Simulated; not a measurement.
# RbCd4P3, PBE: a self-consistent calculation at fixed positions

Program: an electronic-structure code (development build), plane waves with its own PAW datasets. The cell is a known structure type with other elements put in, then strained and with its atoms displaced. It was generated, and needn't be a real material.

## Input

Lengths are in Å, energies in eV and positions fractional. Keys for the starting density, mixing and convergence are left out.

```yaml
crystal:
  lattice:
    - [4.28084, 0.00479, 0.000757]
    - [0.00479, 4.30155, 0.087384]
    - [0.001877, 0.216754, 10.590185]
  atoms:
    - { symbol: Rb, position: [0.998589, 0.000885, 0.498214] }
    - { symbol: Cd, position: [0.978448, 0.534835, 0.162667] }
    - { symbol: Cd, position: [0.449565, 0.989289, 0.189324] }
    - { symbol: Cd, position: [0.974063, 0.443676, 0.857224] }
    - { symbol: Cd, position: [0.531519, 0.969788, 0.854933] }
    - { symbol: P, position: [0.487414, 0.513124, 0.288567] }
    - { symbol: P, position: [0.507027, 0.552069, 0.712636] }
    - { symbol: P, position: [0.969394, 0.015422, 0.997657] }
kpoints:
  mp_grid: { grid: [4, 4, 2], shift: [0.5, 0.5, 0.5] }
magnetization:
  spin_polarized: false
scf:
  occupations: { method: fermi_dirac }
  lower_state_search: "off"
hamiltonian:
  pseudopotentials: { kind: paw }
  xc: pbe
basis:
  ecutwfc: 420
```

## Result

- Free energy: -38552.1248 eV per cell, -4819.0156 eV per atom (its zero depends on the PAW datasets)
- Energy extrapolated to zero smearing: -38552.1244 eV per cell
- Valence electrons: 104
- k-points at the start of the run: 16
- Spin: not polarised

Electrons near each atom are the smooth valence density's integral over a sphere (radii in Å: Rb 1.40, Cd 1.40, P 1.39). The spheres may overlap, only waves up to 11 Å⁻¹ are summed, and the values aren't ionic charges.

| Atom | Electrons |
|---|---|
| Rb 1 | 7.44 |
| Cd 2 | 18.89 |
| Cd 3 | 18.96 |
| Cd 4 | 18.95 |
| Cd 5 | 18.96 |
| P 6 | 4.74 |
| P 7 | 4.47 |
| P 8 | 4.72 |

Long-wave Fourier components of the smooth valence density, as its integral over the cell times exp(-iG·r), in electrons:

| h k l | d, Å | Re | Im |
|---|---|---|---|
| 0 0 1 | 10.584 | 35.1 | -3.97 |
| 0 0 2 | 5.292 | -24.8 | 6.54 |
| 0 1 0 | 4.299 | 3.80 | 3.00 |
| 1 0 0 | 4.281 | 3.30 | 3.48 |
| 0 1 1 | 4.041 | 1.93 | -0.62 |
| 1 0 1 | 3.969 | -6.02 | 3.75 |
| 1 0 -1 | 3.968 | 8.98 | 2.83 |
| 0 1 -1 | 3.927 | -8.27 | 0.70 |
| 0 0 3 | 3.528 | -54.4 | 17.2 |
| 0 1 2 | 3.405 | 12.6 | 0.40 |
| 1 0 2 | 3.329 | 8.33 | -1.28 |
| 1 0 -2 | 3.328 | 20.8 | 4.61 |
| 0 1 -2 | 3.272 | 0.20 | -5.84 |
| 1 1 0 | 3.037 | -41.7 | -11.0 |

This state isn't known to be the ground state.
